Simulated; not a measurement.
# LuAl8Fe4, a composed functional: a self-consistent calculation at fixed positions

Program: an electronic-structure code (development build), plane waves with its own PAW datasets. The cell is disordered. It was generated, and needn't be a real material.

## Input

Lengths are in Å, energies in eV and positions fractional. Keys for the starting density, mixing and convergence are left out.

```yaml
crystal:
  lattice:
    - [5.807151, -0.447209, -0.496845]
    - [-0.112625, 5.373722, 0.102184]
    - [0.152868, -0.967574, 6.612963]
  atoms:
    - { symbol: Lu, position: [0.567502, 0.420101, 0.801801] }
    - { symbol: Al, position: [0.210295, 0.718654, 0.390962] }
    - { symbol: Al, position: [0.74189, 0.806295, 0.567751] }
    - { symbol: Al, position: [0.873229, 0.728894, 0.188409] }
    - { symbol: Al, position: [0.519945, 0.869637, 0.04392] }
    - { symbol: Al, position: [0.810525, 0.192511, 0.194642] }
    - { symbol: Al, position: [0.979169, 0.732163, 0.851968] }
    - { symbol: Al, position: [0.179319, 0.039144, 0.150292] }
    - { symbol: Al, position: [0.962581, 0.157728, 0.783938] }
    - { symbol: Fe, position: [0.316331, 0.938679, 0.726406] }
    - { symbol: Fe, position: [0.179466, 0.463373, 0.052953] }
    - { symbol: Fe, position: [0.537533, 0.505212, 0.286528] }
    - { symbol: Fe, position: [0.495738, 0.09369, 0.42031] }
kpoints:
  mp_grid: { grid: [3, 4, 3], shift: [0.5, 0.0, 0.5] }
magnetization:
  spin_polarized: false
scf:
  occupations: { method: fermi_dirac }
  lower_state_search: "off"
hamiltonian:
  pseudopotentials: { kind: paw }
  xc: { exchange: r2scan, correlation: pbesol }
basis:
  ecutwfc: 500
```

## Result

- Free energy: -37046.7395 eV per cell, -2849.7492 eV per atom (its zero depends on the PAW datasets)
- Energy extrapolated to zero smearing: -37046.5613 eV per cell
- Valence electrons: 113
- k-points at the start of the run: 19
- Spin: not polarised

Electrons near each atom are the smooth valence density's integral over a sphere (radii in Å: Lu 1.40, Al 1.40, Fe 1.40). The spheres may overlap, only waves up to 11 Å⁻¹ are summed, and the values aren't ionic charges.

| Atom | Electrons |
|---|---|
| Lu 1 | 22.95 |
| Al 2 | 2.45 |
| Al 3 | 2.37 |
| Al 4 | 2.87 |
| Al 5 | 2.50 |
| Al 6 | 2.41 |
| Al 7 | 2.69 |
| Al 8 | 2.65 |
| Al 9 | 2.32 |
| Fe 10 | 15.80 |
| Fe 11 | 15.91 |
| Fe 12 | 15.88 |
| Fe 13 | 15.83 |

Long-wave Fourier components of the smooth valence density, as its integral over the cell times exp(-iG·r), in electrons:

| h k l | d, Å | Re | Im |
|---|---|---|---|
| 0 0 1 | 6.618 | 5.77 | 6.73 |
| 1 0 0 | 5.805 | -43.2 | -11.8 |
| 0 1 0 | 5.303 | -17.6 | -10.9 |
| 1 0 -1 | 4.509 | 13.5 | -2.32 |
| 0 1 -1 | 4.434 | -25.8 | -8.00 |
| 1 0 1 | 4.233 | 18.1 | -12.1 |
| 1 -1 0 | 4.140 | 2.18 | -22.5 |
| 0 1 1 | 3.895 | -24.1 | 5.88 |
| 1 1 0 | 3.723 | 12.2 | 2.02 |
| 1 -1 1 | 3.605 | 28.8 | 11.3 |
| 1 1 -1 | 3.448 | -8.92 | -7.03 |
| 1 -1 -1 | 3.422 | -11.6 | 17.8 |
| 0 0 2 | 3.309 | -21.9 | 14.5 |
| 1 1 1 | 3.074 | 17.5 | 17.3 |

This state isn't known to be the ground state.
